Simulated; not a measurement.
# Ga3, PBE: a self-consistent calculation at fixed positions

Program: an electronic-structure code (development build), plane waves with its own PAW datasets. The system is an isolated atom, molecule or cluster in a periodic box.

## Input

Lengths are in Å, energies in eV and positions fractional. Keys for the starting density, mixing and convergence are left out.

```yaml
crystal:
  lattice:
    - [15.624159, 0.0, 0.0]
    - [0.0, 15.624159, 0.0]
    - [0.0, 0.0, 15.624159]
  atoms:
    - { symbol: Ga, position: [0.5, 0.355644807, 0.5] }
    - { symbol: Ga, position: [0.5, 0.5, 0.5] }
    - { symbol: Ga, position: [0.5, 0.613273577, 0.406535143] }
kpoints:
  mp_grid: { grid: [1, 1, 1], shift: [0.0, 0.0, 0.0] }
magnetization:
  spin_polarized: false
scf:
  occupations: { method: cold, width: 0.0444 }
  lower_state_search: "off"
hamiltonian:
  pseudopotentials: { kind: paw }
  xc: pbe
basis:
  ecutwfc: 420
```

## Result

- Free energy: -11343.4866 eV per cell, -3781.1622 eV per atom (its zero depends on the PAW datasets)
- Energy extrapolated to zero smearing: -11343.4771 eV per cell
- Valence electrons: 39
- k-points at the start of the run: 1
- Spin: not polarised

Electrons near each atom are the smooth valence density's integral over a sphere (radii in Å: Ga 1.40). The spheres may overlap, only waves up to 11 Å⁻¹ are summed, and the values aren't ionic charges.

| Atom | Electrons |
|---|---|
| Ga 1 | 11.72 |
| Ga 2 | 12.00 |
| Ga 3 | 11.69 |

Long-wave Fourier components of the smooth valence density, as its integral over the cell times exp(-iG·r), in electrons:

| h k l | d, Å | Re | Im |
|---|---|---|---|
| 0 0 1 | 15.624 | -36.2 | -7.02 |
| 0 1 0 | 15.624 | -30.4 | -1.72 |
| 1 0 0 | 15.624 | -38.3 | 0.00 |
| 0 1 1 | 11.048 | 32.7 | 8.27 |
| 0 1 -1 | 11.048 | 23.8 | -2.21 |
| 1 0 1 | 11.048 | 35.5 | 6.90 |
| 1 0 -1 | 11.048 | 35.5 | -6.90 |
| 1 1 0 | 11.048 | 29.8 | 1.69 |
| 1 -1 0 | 11.048 | 29.8 | -1.69 |
| 1 1 1 | 9.021 | -32.1 | -8.12 |
| 1 1 -1 | 9.021 | -23.3 | 2.17 |
| 1 -1 1 | 9.021 | -23.3 | -2.17 |
| 1 -1 -1 | 9.021 | -32.1 | 8.12 |
| 0 0 2 | 7.812 | 28.9 | 11.1 |

This state isn't known to be the ground state.
